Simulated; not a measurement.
# Cs2FeF6Na, r2SCAN +U: a self-consistent calculation at fixed positions

Program: an electronic-structure code (development build), plane waves with its own PAW datasets. The cell is strained, with displaced atoms. It was generated, and needn't be a real material.

## Input

Lengths are in Å, energies in eV and positions fractional. Keys for the starting density, mixing and convergence are left out.

```yaml
crystal:
  lattice:
    - [-0.238969, 4.387132, 4.336967]
    - [4.07075, -0.008471, 4.10647]
    - [4.296292, 4.382177, -0.234014]
  atoms:
    - { symbol: Cs, position: [0.230056, 0.26242, 0.27395] }
    - { symbol: Cs, position: [0.760793, 0.778122, 0.716884] }
    - { symbol: Fe, position: [0.000178, 0.01825, 0.989889] }
    - { symbol: F, position: [0.719339, 0.275428, 0.211287] }
    - { symbol: F, position: [0.167105, 0.811425, 0.251632] }
    - { symbol: F, position: [0.205517, 0.771565, 0.814875] }
    - { symbol: F, position: [0.777085, 0.249675, 0.768874] }
    - { symbol: F, position: [0.210519, 0.262205, 0.753408] }
    - { symbol: F, position: [0.747697, 0.756652, 0.262806] }
    - { symbol: Na, position: [0.485126, 0.507598, 0.506212] }
kpoints:
  mp_grid: { grid: [4, 4, 4], shift: [0.5, 0.0, 0.0] }
magnetization:
  spin_polarized: true
scf:
  occupations: { method: fermi_dirac }
hamiltonian:
  pseudopotentials: { kind: paw }
  xc: r2scan
  hubbard:
    projectors: all-electron-ortho-atomic
    sites:
      - { species: Fe, l: d, u_eff: 4.56 }
      - { species: F, l: p, u_eff: 0.0 }
    v: [{ species: [Fe, F], l: [d, p], v: 1.13, r_cut: 2.175 }]
basis:
  ecutwfc: 500
```

## Result

- Free energy: -22215.2718 eV per cell, -2221.5272 eV per atom (its zero depends on the PAW datasets)
- Energy extrapolated to zero smearing: -22215.2718 eV per cell
- Valence electrons: 85
- k-points at the start of the run: 32
- Spin: collinear
- Total spin moment of the cell: about 5.0 μB

Electrons near each atom are the smooth valence density's integral over a sphere (radii in Å: Cs 1.40, Fe 1.40, F 0.96, Na 1.40). The spheres may overlap, only waves up to 11 Å⁻¹ are summed, and the values aren't ionic charges. The spin moments are the program's own, from other spheres that don't overlap.

| Atom | Electrons | Spin moment, μB |
|---|---|---|
| Cs 1 | 6.72 | 0.00 |
| Cs 2 | 6.73 | 0.00 |
| Fe 3 | 15.78 | 3.94 |
| F 4 | 6.73 | 0.07 |
| F 5 | 6.76 | 0.10 |
| F 6 | 6.78 | 0.13 |
| F 7 | 6.75 | 0.10 |
| F 8 | 6.75 | 0.10 |
| F 9 | 6.72 | 0.04 |
| Na 10 | 8.35 | 0.00 |

Long-wave Fourier components of the smooth valence density, as the integral over the cell of the density times exp(-iG·r), in electrons:

| h k l | d, Å | Re | Im |
|---|---|---|---|
| 1 0 0 | 5.196 | 13.4 | 0.56 |
| 0 0 1 | 5.188 | 8.13 | 0.61 |
| 0 1 0 | 4.835 | 8.16 | -1.68 |
| 1 1 1 | 4.822 | 13.8 | -0.91 |
| 1 0 1 | 4.389 | 23.1 | 2.22 |
| 1 1 0 | 4.320 | 22.7 | -0.17 |
| 0 1 1 | 4.284 | 23.2 | -2.12 |
| 1 0 -1 | 3.220 | 14.0 | -2.68 |
| 0 1 -1 | 3.080 | 12.3 | -2.23 |
| 2 1 1 | 3.077 | 14.5 | -0.12 |
| 1 -1 0 | 3.071 | 15.5 | -2.38 |
| 1 1 2 | 3.061 | 15.1 | 1.59 |
| 1 2 1 | 2.891 | 11.9 | -4.19 |
| 2 1 0 | 2.687 | 6.60 | -1.37 |

This state isn't known to be the ground state.
